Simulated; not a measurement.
# Ga4La, a composed functional: a self-consistent calculation at fixed positions

Program: an electronic-structure code (development build), plane waves with its own PAW datasets. The cell is a known structure type with other elements put in, at an estimated volume. It was generated, and needn't be a real material.

## Input

Lengths are in Å, energies in eV and positions fractional. Keys for the starting density, mixing and convergence are left out.

```yaml
crystal:
  lattice:
    - [0.0, 4.529318, 0.0]
    - [4.529318, 0.0, 0.0]
    - [2.264659, 2.264659, -5.485046]
  atoms:
    - { symbol: Ga, position: [0.38, 0.38, 0.24] }
    - { symbol: Ga, position: [0.62, 0.62, 0.76] }
    - { symbol: La, position: [0.0, 0.0, 0.0] }
    - { symbol: Ga, position: [0.75, 0.25, 0.5] }
    - { symbol: Ga, position: [0.25, 0.75, 0.5] }
kpoints:
  mp_grid: { grid: [4, 4, 4], shift: [0.0, 0.0, 0.5] }
magnetization:
  spin_polarized: false
scf:
  occupations: { method: fermi_dirac }
  lower_state_search: "off"
hamiltonian:
  pseudopotentials: { kind: paw }
  xc: { exchange: pbe, correlation: vwn5 }
basis:
  ecutwfc: 420
```

## Result

- Free energy: -21589.1199 eV per cell, -4317.8240 eV per atom (its zero depends on the PAW datasets)
- Energy extrapolated to zero smearing: -21589.0765 eV per cell
- Valence electrons: 63
- k-points at the start of the run: 11
- Spin: not polarised

Electrons near each atom are the smooth valence density's integral over a sphere (radii in Å: Ga 1.40, La 1.40). The spheres may overlap, only waves up to 11 Å⁻¹ are summed, and the values aren't ionic charges.

| Atom | Electrons |
|---|---|
| Ga 1 | 12.09 |
| Ga 2 | 12.09 |
| La 3 | 8.08 |
| Ga 4 | 11.99 |
| Ga 5 | 11.99 |

Long-wave Fourier components of the smooth valence density, as its integral over the cell times exp(-iG·r), in electrons:

| h k l | d, Å | Re | Im |
|---|---|---|---|
| 0 0 1 | 5.485 | -13.7 | 0.00 |
| 0 1 0 | 4.186 | -9.29 | 0.00 |
| 0 1 1 | 4.186 | -9.29 | 0.00 |
| 1 0 0 | 4.186 | -9.29 | 0.00 |
| 1 0 1 | 4.186 | -9.29 | 0.00 |
| 1 1 1 | 3.203 | 4.38 | 0.00 |
| 1 -1 0 | 3.203 | 4.38 | 0.00 |
| 0 1 2 | 2.845 | 14.9 | 0.00 |
| 0 1 -1 | 2.845 | 14.9 | 0.00 |
| 1 0 2 | 2.845 | 14.9 | 0.00 |
| 1 0 -1 | 2.845 | 14.9 | 0.00 |
| 1 1 0 | 2.766 | 21.9 | 0.00 |
| 1 1 2 | 2.766 | 21.9 | 0.00 |
| 1 -1 1 | 2.766 | 21.9 | 0.00 |

This state isn't known to be the ground state.
